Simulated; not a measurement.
# Sc2S6Er2, PBE: a self-consistent calculation at fixed positions

Program: an electronic-structure code (development build), plane waves with its own PAW datasets. The cell is a known structure type with other elements put in, then strained and with its atoms displaced. It was generated, and needn't be a real material.

## Input

Lengths are in Å, energies in eV and positions fractional. Keys for the starting density, mixing and convergence are left out.

```yaml
crystal:
  lattice:
    - [3.790649, 0.05493, -0.034167]
    - [1.806906, -6.090096, 0.01305]
    - [0.082845, 0.045392, -9.381672]
  atoms:
    - { symbol: Sc, position: [0.018672, 0.9931, 0.995342] }
    - { symbol: Sc, position: [0.022935, 0.99116, 0.499463] }
    - { symbol: S, position: [0.351825, 0.281724, 0.9434] }
    - { symbol: S, position: [0.675612, 0.711757, 0.442162] }
    - { symbol: S, position: [0.641931, 0.711519, 0.067872] }
    - { symbol: S, position: [0.353283, 0.293338, 0.55885] }
    - { symbol: S, position: [0.099046, 0.823368, 0.745852] }
    - { symbol: S, position: [0.929104, 0.177579, 0.237555] }
    - { symbol: Er, position: [0.73489, 0.509097, 0.742634], spin: 3.0 }
    - { symbol: Er, position: [0.243747, 0.509837, 0.247189], spin: -3.0 }
kpoints:
  mp_grid: { grid: [5, 3, 2], shift: [0.5, 0.0, 0.0] }
magnetization:
  spin_polarized: true
scf:
  occupations: { method: fermi_dirac }
hamiltonian:
  pseudopotentials: { kind: paw }
  xc: pbe
basis:
  ecutwfc: 420
```

## Result

- Free energy: -33877.2185 eV per cell, -3387.7218 eV per atom (its zero depends on the PAW datasets)
- Energy extrapolated to zero smearing: -33877.1287 eV per cell
- Valence electrons: 102
- k-points at the start of the run: 16
- Spin: collinear
- Total spin moment of the cell: about 0.0 μB

Electrons near each atom are the smooth valence density's integral over a sphere (radii in Å: Sc 1.40, S 1.32, Er 1.40). The spheres may overlap, only waves up to 11 Å⁻¹ are summed, and the values aren't ionic charges. The spin moments are the program's own, from other spheres that don't overlap.

| Atom | Electrons | Spin moment, μB |
|---|---|---|
| Sc 1 | 9.52 | 0.00 |
| Sc 2 | 9.46 | 0.00 |
| S 3 | 5.31 | -0.01 |
| S 4 | 5.37 | 0.01 |
| S 5 | 5.35 | 0.00 |
| S 6 | 5.32 | 0.00 |
| S 7 | 5.45 | 0.01 |
| S 8 | 5.38 | -0.02 |
| Er 9 | 19.79 | 2.70 |
| Er 10 | 19.79 | -2.71 |

Long-wave Fourier components of the smooth valence density, as its integral over the cell times exp(-iG·r), in electrons:

| h k l | d, Å | Re | Im |
|---|---|---|---|
| 0 0 1 | 9.380 | -0.40 | -0.08 |
| 0 1 0 | 6.115 | -20.4 | 3.15 |
| 0 1 -1 | 5.145 | 2.60 | -1.12 |
| 0 1 1 | 5.101 | -0.67 | -0.44 |
| 0 0 2 | 4.690 | -15.1 | -3.18 |
| 0 1 -2 | 3.739 | 41.4 | -4.06 |
| 0 1 2 | 3.705 | 41.3 | 0.94 |
| 1 0 0 | 3.649 | 11.4 | -2.24 |
| 1 1 0 | 3.590 | 11.7 | -1.36 |
| 1 0 1 | 3.424 | -23.9 | -3.31 |
| 1 0 -1 | 3.378 | 23.4 | 1.10 |
| 1 1 1 | 3.369 | 24.2 | 1.31 |
| 1 1 -1 | 3.337 | -23.3 | -0.61 |
| 0 0 3 | 3.127 | 0.42 | 0.33 |

This state isn't known to be the ground state. An open f shell has many self-consistent states, and a run often ends in a higher one.
